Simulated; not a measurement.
# SbNCa3As, a composed functional: a self-consistent calculation at fixed positions

Program: an electronic-structure code (development build), plane waves with its own PAW datasets. The cell is a crystal's, with a point defect. It was generated, and needn't be a real material.

## Input

Lengths are in Å, energies in eV and positions fractional. Keys for the starting density, mixing and convergence are left out.

```yaml
crystal:
  lattice:
    - [5.065859, 0.016241, -0.083162]
    - [0.016241, 5.141661, 0.070602]
    - [-0.083162, 0.070602, 5.020454]
  atoms:
    - { symbol: Sb, position: [0.50534, 0.495317, 0.518841] }
    - { symbol: "N", position: [0.004478, 0.986919, 0.008115] }
    - { symbol: Ca, position: [0.002535, 0.523545, 0.524756] }
    - { symbol: Ca, position: [0.519177, 0.020192, 0.490076] }
    - { symbol: Ca, position: [0.505242, 0.494406, 0.997794] }
    - { symbol: As, position: [0.96496, 0.008132, 0.651133] }
kpoints:
  mp_grid: { grid: [2, 2, 2], shift: [0, 0, 0] }
magnetization:
  spin_polarized: false
scf:
  occupations: { method: fermi_dirac, width: 0.024 }
hamiltonian:
  pseudopotentials: { kind: paw }
  xc:
    exchange: pbe
    correlation: pbe
    exx: [{ coeff: 0.239, omega: 1.012 }, { coeff: 0.073 }]
total_charge: 1
basis:
  ecutwfc: 420
```

## Result

The hybrid ran on the mesh above. Its free energy and density were then corrected to a 4×4×4 mesh, by adding the change that a PBE run showed between the two meshes.

- Free energy: -17184.5153 eV per cell, -2864.0859 eV per atom (its zero depends on the PAW datasets)
- Valence electrons: 64
- k-points at the start of the run: 8
- Spin: not polarised

Electrons near each atom are the smooth valence density's integral over a sphere (radii in Å: Sb 1.40, N 1.02, Ca 1.40, As 1.40). The spheres may overlap, only waves up to 11 Å⁻¹ are summed, and the values aren't ionic charges.

| Atom | Electrons |
|---|---|
| Sb 1 | 13.91 |
| N 2 | 4.56 |
| Ca 3 | 8.92 |
| Ca 4 | 8.93 |
| Ca 5 | 8.70 |
| As 6 | 14.60 |

Long-wave Fourier components of the smooth valence density, as its integral over the cell times exp(-iG·r), in electrons:

| h k l | d, Å | Re | Im |
|---|---|---|---|
| 0 1 0 | 5.140 | -2.86 | -0.77 |
| 1 0 0 | 5.064 | -2.95 | 4.16 |
| 0 0 1 | 5.017 | -23.3 | 12.4 |
| 0 1 1 | 3.642 | 1.52 | 6.75 |
| 1 0 -1 | 3.624 | 3.47 | -11.1 |
| 1 1 0 | 3.620 | 19.3 | 4.71 |
| 1 -1 0 | 3.595 | 18.7 | 0.58 |
| 0 1 -1 | 3.541 | 0.82 | -5.43 |
| 1 0 1 | 3.506 | -0.62 | 6.21 |
| 1 -1 -1 | 2.983 | 7.61 | -9.22 |
| 1 1 -1 | 2.941 | 6.65 | -11.3 |
| 1 1 1 | 2.930 | 3.78 | 5.27 |
| 1 -1 1 | 2.864 | 3.41 | 7.01 |
| 0 2 0 | 2.570 | 33.5 | -2.19 |

This state isn't known to be the ground state.
